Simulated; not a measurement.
# Pt4In2Sr4, a composed functional: a self-consistent calculation at fixed positions

Program: an electronic-structure code (development build), plane waves with its own PAW datasets. The cell is strained, with displaced atoms. It was generated, and needn't be a real material.

## Input

Lengths are in Å, energies in eV and positions fractional. Keys for the starting density, mixing and convergence are left out.

```yaml
crystal:
  lattice:
    - [4.898603, 2.924106, -0.081112]
    - [4.957856, -3.025678, 0.12259]
    - [1.78328, 0.25622, -7.868264]
  atoms:
    - { symbol: Pt, position: [0.28227, 0.997043, 0.976949] }
    - { symbol: Pt, position: [0.980832, 0.658881, 0.497394] }
    - { symbol: Pt, position: [0.709421, 0.96343, 0.017532] }
    - { symbol: Pt, position: [0.108353, 0.262281, 0.457533] }
    - { symbol: In, position: [0.081462, 0.854926, 0.751803] }
    - { symbol: In, position: [0.857054, 0.098957, 0.283536] }
    - { symbol: Sr, position: [0.468703, 0.246506, 0.60344] }
    - { symbol: Sr, position: [0.823495, 0.480975, 0.854597] }
    - { symbol: Sr, position: [0.531214, 0.75684, 0.343641] }
    - { symbol: Sr, position: [0.184901, 0.466936, 0.143493] }
kpoints:
  mp_grid: { grid: [4, 4, 3], shift: [0.5, 0.0, 0.5] }
magnetization:
  spin_polarized: false
scf:
  occupations: { method: fermi_dirac }
  lower_state_search: "off"
hamiltonian:
  pseudopotentials: { kind: paw }
  xc: { exchange: r2scan, correlation: pbesol }
basis:
  ecutwfc: 500
```

## Result

- Free energy: -75693.3524 eV per cell, -7569.3352 eV per atom (its zero depends on the PAW datasets)
- Energy extrapolated to zero smearing: -75693.2773 eV per cell
- Valence electrons: 138
- k-points at the start of the run: 24
- Spin: not polarised

Electrons near each atom are the smooth valence density's integral over a sphere (radii in Å: Pt 1.40, In 1.40, Sr 1.40). The spheres may overlap, only waves up to 11 Å⁻¹ are summed, and the values aren't ionic charges.

| Atom | Electrons |
|---|---|
| Pt 1 | 17.14 |
| Pt 2 | 17.68 |
| Pt 3 | 17.23 |
| Pt 4 | 17.74 |
| In 5 | 11.64 |
| In 6 | 11.66 |
| Sr 7 | 8.30 |
| Sr 8 | 8.15 |
| Sr 9 | 8.22 |
| Sr 10 | 8.24 |

Long-wave Fourier components of the smooth valence density, as its integral over the cell times exp(-iG·r), in electrons:

| h k l | d, Å | Re | Im |
|---|---|---|---|
| 0 0 1 | 7.862 | -3.06 | -5.77 |
| 0 1 0 | 5.133 | 21.8 | 1.19 |
| 1 0 0 | 4.976 | 27.2 | -4.95 |
| 1 1 0 | 4.809 | -19.5 | 5.19 |
| 1 0 1 | 4.572 | -14.2 | 6.59 |
| 1 1 1 | 4.570 | 5.37 | -0.36 |
| 0 1 1 | 4.415 | 19.0 | 5.64 |
| 0 1 -1 | 4.191 | 33.7 | 7.68 |
| 0 0 2 | 3.931 | 29.3 | 11.9 |
| 1 0 -1 | 3.913 | -25.0 | 3.91 |
| 1 1 -1 | 3.754 | 5.70 | -8.54 |
| 1 1 2 | 3.433 | -8.59 | -0.11 |
| 1 0 2 | 3.378 | -1.67 | 0.17 |
| 0 1 2 | 3.210 | 4.70 | 0.66 |

This state isn't known to be the ground state.
